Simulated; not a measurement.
# TlCs2F6Bi, a composed functional: a self-consistent calculation at fixed positions

Program: an electronic-structure code (development build), plane waves with its own PAW datasets. The cell is strained, with displaced atoms. It was generated, and needn't be a real material.

## Input

Lengths are in Å, energies in eV and positions fractional. Keys for the starting density, mixing and convergence are left out.

```yaml
crystal:
  lattice:
    - [0.0404, 4.807199, 4.823661]
    - [4.864668, 0.026525, 4.837536]
    - [4.834803, 4.791208, 0.056391]
  atoms:
    - { symbol: Tl, position: [0.52327, 0.495206, 0.504076] }
    - { symbol: Cs, position: [0.249669, 0.224088, 0.266653] }
    - { symbol: Cs, position: [0.76545, 0.748825, 0.727373] }
    - { symbol: F, position: [0.782335, 0.196586, 0.229221] }
    - { symbol: F, position: [0.250174, 0.753505, 0.243257] }
    - { symbol: F, position: [0.234965, 0.777787, 0.76514] }
    - { symbol: F, position: [0.76583, 0.221353, 0.768999] }
    - { symbol: F, position: [0.214604, 0.269092, 0.775028] }
    - { symbol: F, position: [0.758373, 0.80481, 0.220257] }
    - { symbol: Bi, position: [0.994112, 0.99888, 0.992973] }
kpoints:
  mp_grid: { grid: [3, 3, 3], shift: [0.0, 0.5, 0.0] }
magnetization:
  spin_polarized: false
scf:
  occupations: { method: gaussian, width: 0.0196 }
  lower_state_search: "off"
hamiltonian:
  pseudopotentials: { kind: paw }
  xc: { exchange: { b88: 0.74, rpw86: 0.26 }, correlation: pbe }
basis:
  ecutwfc: 420
```

## Result

- Free energy: -40227.8372 eV per cell, -4022.7837 eV per atom (its zero depends on the PAW datasets)
- Energy extrapolated to zero smearing: -40227.8372 eV per cell
- Valence electrons: 88
- k-points at the start of the run: 14
- Spin: not polarised

Electrons near each atom are the smooth valence density's integral over a sphere (radii in Å: Tl 1.40, Cs 1.40, F 0.96, Bi 1.40). The spheres may overlap, only waves up to 11 Å⁻¹ are summed, and the values aren't ionic charges.

| Atom | Electrons |
|---|---|
| Tl 1 | 11.20 |
| Cs 2 | 6.68 |
| Cs 3 | 6.69 |
| F 4 | 6.72 |
| F 5 | 6.66 |
| F 6 | 6.71 |
| F 7 | 6.71 |
| F 8 | 6.67 |
| F 9 | 6.73 |
| Bi 10 | 12.85 |

Long-wave Fourier components of the smooth valence density, as its integral over the cell times exp(-iG·r), in electrons:

| h k l | d, Å | Re | Im |
|---|---|---|---|
| 1 1 1 | 5.597 | 5.62 | 2.37 |
| 0 1 0 | 5.556 | 8.42 | -0.11 |
| 1 0 0 | 5.535 | 6.47 | 1.81 |
| 0 0 1 | 5.510 | 4.62 | 0.77 |
| 0 1 1 | 4.829 | 23.4 | -4.00 |
| 1 1 0 | 4.802 | 23.2 | 1.42 |
| 1 0 1 | 4.786 | 22.6 | 1.47 |
| 1 2 1 | 3.430 | 14.7 | 4.67 |
| 2 1 1 | 3.405 | 12.3 | -0.03 |
| 1 1 2 | 3.403 | 12.7 | -1.08 |
| 1 -1 0 | 3.396 | 12.8 | 4.47 |
| 1 0 -1 | 3.381 | 13.1 | -1.71 |
| 0 1 -1 | 3.375 | 13.0 | 2.69 |
| 1 2 2 | 2.924 | -5.09 | 1.00 |

This state isn't known to be the ground state.
